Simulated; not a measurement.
# Se5Li5BiCd4P4O12, a composed functional: a self-consistent calculation at fixed positions

Program: an electronic-structure code (development build), plane waves with its own PAW datasets. The cell is a stack of two films. It was generated, and needn't be a real material.

## Input

Lengths are in Å, energies in eV and positions fractional. Keys for the starting density, mixing and convergence are left out.

```yaml
crystal:
  lattice:
    - [6.47856, 0.004009, -0.004446]
    - [-2.006852, -4.709556, 0.002134]
    - [-0.010948, -0.002586, 15.929687]
  atoms:
    - { symbol: Se, position: [0.931051, 0.020438, 0.210599] }
    - { symbol: Se, position: [0.735712, 0.409156, 0.368444] }
    - { symbol: Li, position: [0.665126, 0.866144, 0.384967] }
    - { symbol: Bi, position: [0.960188, 0.510128, 0.2487] }
    - { symbol: Li, position: [0.25538, 0.167131, 0.108789] }
    - { symbol: Se, position: [0.143976, 0.61257, 0.11145] }
    - { symbol: Li, position: [0.716688, 0.40071, 0.024414] }
    - { symbol: Li, position: [0.383102, 0.231746, 0.306646] }
    - { symbol: Se, position: [0.585927, 0.339001, 0.169959] }
    - { symbol: Se, position: [0.315618, 0.701991, 0.317999] }
    - { symbol: Li, position: [0.489247, 0.776597, 0.190318] }
    - { symbol: Cd, position: [0.785892, 0.561042, 0.667542] }
    - { symbol: Cd, position: [0.987104, 0.155984, 0.954391] }
    - { symbol: Cd, position: [0.185954, 0.270264, 0.533229] }
    - { symbol: Cd, position: [0.376871, 0.865925, 0.817896] }
    - { symbol: P, position: [0.48175, 0.911119, 0.602492] }
    - { symbol: P, position: [0.681037, 0.504966, 0.88802] }
    - { symbol: P, position: [0.871165, 0.587406, 0.460846] }
    - { symbol: P, position: [0.079193, 0.208486, 0.743714] }
    - { symbol: O, position: [0.398685, 0.605064, 0.46369] }
    - { symbol: O, position: [0.584286, 0.206818, 0.742299] }
    - { symbol: O, position: [0.394756, 0.130966, 0.468793] }
    - { symbol: O, position: [0.595131, 0.736519, 0.741828] }
    - { symbol: O, position: [0.477265, 0.402835, 0.605236] }
    - { symbol: O, position: [0.678038, 0.011062, 0.886248] }
    - { symbol: O, position: [0.996199, 0.903351, 0.600673] }
    - { symbol: O, position: [0.174092, 0.488639, 0.885014] }
    - { symbol: O, position: [0.979468, 0.405099, 0.60519] }
    - { symbol: O, position: [0.175784, 0.004252, 0.884705] }
    - { symbol: O, position: [0.877054, 0.096117, 0.461374] }
    - { symbol: O, position: [0.084602, 0.693934, 0.740662] }
kpoints:
  mp_grid: { grid: [3, 4, 2], shift: [0.5, 0.0, 0.0] }
magnetization:
  spin_polarized: false
scf:
  occupations: { method: fermi_dirac, width: 0.0802 }
  lower_state_search: "off"
hamiltonian:
  pseudopotentials: { kind: paw }
  xc:
    exchange: { pbe: { weight: 1.0, kappa: 0.742, mu: 0.1709 } }
    correlation: pbe
basis:
  ecutwfc: 420
```

## Result

- Free energy: -83103.9000 eV per cell, -2680.7710 eV per atom (its zero depends on the PAW datasets)
- Energy extrapolated to zero smearing: -83103.6548 eV per cell
- Valence electrons: 282
- k-points at the start of the run: 14
- Spin: not polarised

Electrons near each atom are the smooth valence density's integral over a sphere (radii in Å: Se 1.40, Li 1.40, Bi 1.40, Cd 1.40, P 1.39, O 0.95). The spheres may overlap, only waves up to 11 Å⁻¹ are summed, and the values aren't ionic charges.

| Atom | Electrons |
|---|---|
| Se 1 | 15.16 |
| Se 2 | 15.98 |
| Li 3 | 3.43 |
| Bi 4 | 13.37 |
| Li 5 | 3.05 |
| Se 6 | 15.13 |
| Li 7 | 2.81 |
| Li 8 | 2.95 |
| Se 9 | 15.26 |
| Se 10 | 15.22 |
| Li 11 | 3.12 |
| Cd 12 | 19.26 |
| Cd 13 | 19.01 |
| Cd 14 | 19.27 |
| Cd 15 | 19.18 |
| P 16 | 3.44 |
| P 17 | 3.68 |
| P 18 | 5.24 |
| P 19 | 3.43 |
| O 20 | 5.38 |
| O 21 | 5.41 |
| O 22 | 5.38 |
| O 23 | 5.39 |
| O 24 | 5.46 |
| O 25 | 5.46 |
| O 26 | 5.45 |
| O 27 | 5.46 |
| O 28 | 5.49 |
| O 29 | 5.50 |
| O 30 | 5.44 |
| O 31 | 5.43 |

Long-wave Fourier components of the smooth valence density, as its integral over the cell times exp(-iG·r), in electrons:

| h k l | d, Å | Re | Im |
|---|---|---|---|
| 0 0 1 | 15.930 | -16.7 | 1.36 |
| 0 0 2 | 7.965 | -26.1 | -0.93 |
| 1 0 0 | 5.958 | 23.5 | -4.24 |
| 1 0 -1 | 5.583 | 7.43 | 3.41 |
| 1 0 1 | 5.579 | 16.1 | -14.3 |
| 0 0 3 | 5.310 | -22.5 | 24.3 |
| 1 0 -2 | 4.774 | 9.32 | -1.24 |
| 1 0 2 | 4.769 | 27.0 | -36.2 |
| 0 1 0 | 4.708 | -24.6 | -13.2 |
| 1 -1 0 | 4.699 | -17.8 | -1.62 |
| 0 1 1 | 4.516 | 14.1 | 24.4 |
| 0 1 -1 | 4.515 | 33.6 | -14.3 |
| 1 -1 -1 | 4.508 | -18.8 | 4.69 |
| 1 -1 1 | 4.505 | -15.1 | 22.7 |

This state isn't known to be the ground state.
